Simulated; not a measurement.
# Pb4, a composed functional: a self-consistent calculation at fixed positions

Program: an electronic-structure code (development build), plane waves with its own PAW datasets. The cell is a known structure type with other elements put in, at an estimated volume. It was generated, and needn't be a real material.

## Input

Lengths are in Å, energies in eV and positions fractional. Keys for the starting density, mixing and convergence are left out.

```yaml
crystal:
  lattice:
    - [0.0, 4.515827, 0.0]
    - [8.401657, -2.257914, 0.0]
    - [0.0, 0.0, -8.789736]
  atoms:
    - { symbol: Pb, position: [0.135, 0.0, 0.89] }
    - { symbol: Pb, position: [0.365, 0.0, 0.39] }
    - { symbol: Pb, position: [0.865, 0.0, 0.11] }
    - { symbol: Pb, position: [0.635, 0.0, 0.61] }
kpoints:
  mp_grid: { grid: [4, 2, 2], shift: [0.5, 0.5, 0.5] }
magnetization:
  spin_polarized: false
scf:
  occupations: { method: gaussian, width: 0.0813 }
  lower_state_search: "off"
hamiltonian:
  pseudopotentials: { kind: paw }
  xc: { exchange: r2scan, correlation: pbe }
basis:
  ecutwfc: 500
```

## Result

- Free energy: -47667.9345 eV per cell, -11916.9836 eV per atom (its zero depends on the PAW datasets)
- Energy extrapolated to zero smearing: -47667.9081 eV per cell
- Valence electrons: 56
- k-points at the start of the run: 4
- Spin: not polarised

Electrons near each atom are the smooth valence density's integral over a sphere (radii in Å: Pb 1.40). The spheres may overlap, only waves up to 11 Å⁻¹ are summed, and the values aren't ionic charges.

| Atom | Electrons |
|---|---|
| Pb 1 | 12.25 |
| Pb 2 | 12.25 |
| Pb 3 | 12.25 |
| Pb 4 | 12.25 |

Long-wave Fourier components of the smooth valence density, as its integral over the cell times exp(-iG·r), in electrons:

| h k l | d, Å | Re | Im |
|---|---|---|---|
| 0 1 0 | 8.402 | 50.8 | 0.00 |
| 0 0 2 | 4.395 | 7.65 | 0.00 |
| 0 2 0 | 4.201 | 39.4 | 0.00 |
| 1 0 1 | 3.907 | 19.1 | 0.00 |
| 1 0 -1 | 3.907 | 19.1 | 0.00 |
| 1 -1 1 | 3.907 | 19.1 | 0.00 |
| 1 -1 -1 | 3.907 | 19.1 | 0.00 |
| 0 1 2 | 3.894 | 7.00 | 0.00 |
| 0 1 -2 | 3.894 | 7.00 | 0.00 |
| 1 1 1 | 3.264 | 16.5 | 0.00 |
| 1 1 -1 | 3.264 | 16.5 | 0.00 |
| 1 -2 1 | 3.264 | 16.5 | 0.00 |
| 1 -2 -1 | 3.264 | 16.5 | 0.00 |
| 1 0 2 | 3.096 | 22.6 | 0.00 |

This state isn't known to be the ground state.
